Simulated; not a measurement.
# ErRu2Si2, a composed functional: a self-consistent calculation at fixed positions

Program: an electronic-structure code (development build), plane waves with its own PAW datasets. The cell is a known structure type with other elements put in, at an estimated volume. It was generated, and needn't be a real material.

## Input

Lengths are in Å, energies in eV and positions fractional. Keys for the starting density, mixing and convergence are left out.

```yaml
crystal:
  lattice:
    - [0.0, 4.072214, 0.0]
    - [4.072214, 0.0, 0.0]
    - [2.036107, 2.036107, -4.927739]
  atoms:
    - { symbol: Er, position: [0.0, 0.0, 0.0] }
    - { symbol: Ru, position: [0.75, 0.25, 0.5] }
    - { symbol: Ru, position: [0.25, 0.75, 0.5] }
    - { symbol: Si, position: [0.3745, 0.3745, 0.251] }
    - { symbol: Si, position: [0.6255, 0.6255, 0.749] }
kpoints:
  mp_grid: { grid: [5, 5, 4], shift: [0.5, 0.5, 0.0] }
magnetization:
  spin_polarized: false
scf:
  occupations: { method: fermi_dirac }
  lower_state_search: "off"
hamiltonian:
  pseudopotentials: { kind: paw }
  xc: { exchange: { b88: 0.15, rpbe: 0.85 }, correlation: lda }
basis:
  ecutwfc: 420
```

## Result

- Free energy: -25361.9767 eV per cell, -5072.3953 eV per atom (its zero depends on the PAW datasets)
- Energy extrapolated to zero smearing: -25361.6566 eV per cell
- Valence electrons: 62
- k-points at the start of the run: 33
- Spin: not polarised

Electrons near each atom are the smooth valence density's integral over a sphere (radii in Å: Er 1.40, Ru 1.40, Si 1.40). The spheres may overlap, only waves up to 11 Å⁻¹ are summed, and the values aren't ionic charges.

| Atom | Electrons |
|---|---|
| Er 1 | 20.04 |
| Ru 2 | 15.54 |
| Ru 3 | 15.54 |
| Si 4 | 4.04 |
| Si 5 | 4.04 |

Long-wave Fourier components of the smooth valence density, as its integral over the cell times exp(-iG·r), in electrons:

| h k l | d, Å | Re | Im |
|---|---|---|---|
| 0 0 1 | 4.928 | -8.07 | 0.00 |
| 0 1 0 | 3.764 | 14.0 | 0.00 |
| 0 1 1 | 3.764 | 14.0 | 0.00 |
| 1 0 0 | 3.764 | 14.0 | 0.00 |
| 1 0 1 | 3.764 | 14.0 | 0.00 |
| 1 1 1 | 2.880 | -2.53 | 0.00 |
| 1 -1 0 | 2.880 | -2.53 | 0.00 |
| 0 1 2 | 2.557 | 14.0 | 0.00 |
| 0 1 -1 | 2.557 | 14.0 | 0.00 |
| 1 0 2 | 2.557 | 14.0 | 0.00 |
| 1 0 -1 | 2.557 | 14.0 | 0.00 |
| 1 1 0 | 2.486 | 28.6 | 0.00 |
| 1 1 2 | 2.486 | 28.6 | 0.00 |
| 1 -1 1 | 2.486 | 28.6 | 0.00 |

This state isn't known to be the ground state.
